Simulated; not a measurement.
# Nb5O9Ba2, r2SCAN: a self-consistent calculation at fixed positions

Program: an electronic-structure code (development build), plane waves with its own PAW datasets. The cell is a slab in vacuum. It was generated, and needn't be a real material.

## Input

Lengths are in Å, energies in eV and positions fractional. Keys for the starting density, mixing and convergence are left out.

```yaml
crystal:
  lattice:
    - [4.129904, 0.0, 0.0]
    - [0.10001, 4.271115, 0.0]
    - [0.0, 0.0, 20.572811]
  atoms:
    - { symbol: Nb, position: [0.118739, 0.486653, 0.351587] }
    - { symbol: Nb, position: [0.573328, 0.037759, 0.350861] }
    - { symbol: O, position: [0.097736, 0.008715, 0.350703] }
    - { symbol: O, position: [0.52727, 0.521, 0.137753] }
    - { symbol: O, position: [0.637388, 0.505105, 0.556232] }
    - { symbol: Ba, position: [0.086463, 0.041086, 0.140497] }
    - { symbol: Ba, position: [0.146268, 0.056192, 0.555802] }
    - { symbol: Nb, position: [0.549626, 0.498567, 0.251395] }
    - { symbol: Nb, position: [0.597084, 0.511389, 0.446428] }
    - { symbol: Nb, position: [0.525486, 0.534677, 0.053569] }
    - { symbol: O, position: [0.476671, 0.02944, 0.049321] }
    - { symbol: O, position: [0.041928, 0.508632, 0.048155] }
    - { symbol: O, position: [0.549812, 0.996934, 0.232591] }
    - { symbol: O, position: [0.068674, 0.521434, 0.235033] }
    - { symbol: O, position: [0.585108, 0.034029, 0.463169] }
    - { symbol: O, position: [0.122469, 0.481121, 0.461502] }
kpoints:
  mp_grid: { grid: [4, 4, 1], shift: [0.0, 0.0, 0.0] }
magnetization:
  spin_polarized: false
scf:
  occupations: { method: methfessel_paxton, width: 0.0158 }
  lower_state_search: "off"
hamiltonian:
  pseudopotentials: { kind: paw }
  xc: r2scan
basis:
  ecutwfc: 500
```

## Result

- Free energy: -39879.6584 eV per cell, -2492.4787 eV per atom (its zero depends on the PAW datasets)
- Energy extrapolated to zero smearing: -39879.6584 eV per cell
- Valence electrons: 139
- k-points at the start of the run: 10
- Spin: not polarised

Electrons near each atom are the smooth valence density's integral over a sphere (radii in Å: Nb 1.40, O 0.95, Ba 1.40). The spheres may overlap, only waves up to 11 Å⁻¹ are summed, and the values aren't ionic charges.

| Atom | Electrons |
|---|---|
| Nb 1 | 11.62 |
| Nb 2 | 11.65 |
| O 3 | 5.85 |
| O 4 | 5.86 |
| O 5 | 5.57 |
| Ba 6 | 7.44 |
| Ba 7 | 7.34 |
| Nb 8 | 11.48 |
| Nb 9 | 11.54 |
| Nb 10 | 11.97 |
| O 11 | 5.69 |
| O 12 | 5.71 |
| O 13 | 5.68 |
| O 14 | 5.72 |
| O 15 | 5.71 |
| O 16 | 5.75 |

Long-wave Fourier components of the smooth valence density, as the integral over the cell of the density times exp(-iG·r), in electrons:

| h k l | d, Å | Re | Im |
|---|---|---|---|
| 0 0 1 | 20.573 | -22.6 | -71.6 |
| 0 0 2 | 10.286 | 15.3 | 1.10 |
| 0 0 3 | 6.858 | 3.20 | -17.4 |
| 0 0 4 | 5.143 | 4.11 | -20.2 |
| 0 1 0 | 4.271 | -22.0 | -4.92 |
| 0 1 1 | 4.182 | -3.37 | 15.9 |
| 0 1 -1 | 4.182 | -0.10 | -5.22 |
| 1 0 0 | 4.129 | -23.5 | -1.60 |
| 0 0 5 | 4.115 | 0.54 | -11.7 |
| 1 0 1 | 4.048 | -4.21 | 9.36 |
| 1 0 -1 | 4.048 | 0.04 | -15.0 |
| 0 1 2 | 3.945 | -3.82 | 3.11 |
| 0 1 -2 | 3.945 | -9.07 | -5.24 |
| 1 0 2 | 3.832 | -5.16 | 6.06 |

This state isn't known to be the ground state.
